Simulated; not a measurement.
# Ca2Al4Ge3, PBE: a self-consistent calculation at fixed positions

Program: an electronic-structure code (development build), plane waves with its own PAW datasets. The cell is a crystal's, with a point defect. It was generated, and needn't be a real material.

## Input

Lengths are in Å, energies in eV and positions fractional. Keys for the starting density, mixing and convergence are left out.

```yaml
crystal:
  lattice:
    - [6.286726, 3.653458, -0.016686]
    - [-2.06942, 3.608155, -0.004765]
    - [4.167829, 0.007281, 7.240713]
  atoms:
    - { symbol: Ca, position: [0.995405, 0.989444, 0.010013] }
    - { symbol: Ca, position: [0.521309, 0.532365, 0.990566] }
    - { symbol: Al, position: [0.353398, 0.295091, 0.597426] }
    - { symbol: Al, position: [0.835689, 0.829575, 0.617823] }
    - { symbol: Al, position: [0.150124, 0.19612, 0.353008] }
    - { symbol: Al, position: [0.655594, 0.751867, 0.382589] }
    - { symbol: Ge, position: [0.514732, 0.141362, 0.26495] }
    - { symbol: Ge, position: [0.485017, 0.866389, 0.731399] }
    - { symbol: Ge, position: [0.96226, 0.376521, 0.735081] }
kpoints:
  mp_grid: { grid: [3, 5, 3], shift: [0.5, 0.5, 0.5] }
magnetization:
  spin_polarized: false
scf:
  occupations: { method: fermi_dirac }
  lower_state_search: "off"
hamiltonian:
  pseudopotentials: { kind: paw }
  xc: pbe
basis:
  ecutwfc: 420
```

## Result

- Free energy: -18670.0141 eV per cell, -2074.4460 eV per atom (its zero depends on the PAW datasets)
- Energy extrapolated to zero smearing: -18669.9842 eV per cell
- Valence electrons: 74
- k-points at the start of the run: 23
- Spin: not polarised

Electrons near each atom are the smooth valence density's integral over a sphere (radii in Å: Ca 1.40, Al 1.40, Ge 1.40). The spheres may overlap, only waves up to 11 Å⁻¹ are summed, and the values aren't ionic charges.

| Atom | Electrons |
|---|---|
| Ca 1 | 8.38 |
| Ca 2 | 8.45 |
| Al 3 | 2.12 |
| Al 4 | 2.14 |
| Al 5 | 1.89 |
| Al 6 | 2.02 |
| Ge 7 | 13.20 |
| Ge 8 | 13.19 |
| Ge 9 | 13.06 |

Long-wave Fourier components of the smooth valence density, as its integral over the cell times exp(-iG·r), in electrons:

| h k l | d, Å | Re | Im |
|---|---|---|---|
| 0 0 1 | 7.247 | 6.86 | 12.4 |
| 1 0 0 | 6.511 | -13.1 | 4.58 |
| 1 0 1 | 6.487 | 0.78 | 12.1 |
| 1 0 -1 | 4.032 | 2.37 | -9.06 |
| 1 0 2 | 4.015 | 10.7 | -4.39 |
| 0 1 -1 | 4.000 | 8.28 | 10.9 |
| 0 1 0 | 3.996 | 7.33 | -6.37 |
| 2 0 1 | 3.635 | -0.66 | 7.43 |
| 0 0 2 | 3.623 | -18.7 | -2.44 |
| 1 1 0 | 3.619 | -7.92 | -10.1 |
| 1 -1 1 | 3.602 | -6.76 | -10.3 |
| 2 0 0 | 3.256 | 39.8 | 3.43 |
| 2 0 2 | 3.244 | -12.8 | -7.50 |
| 1 1 -1 | 3.243 | -9.48 | 4.77 |

This state isn't known to be the ground state.
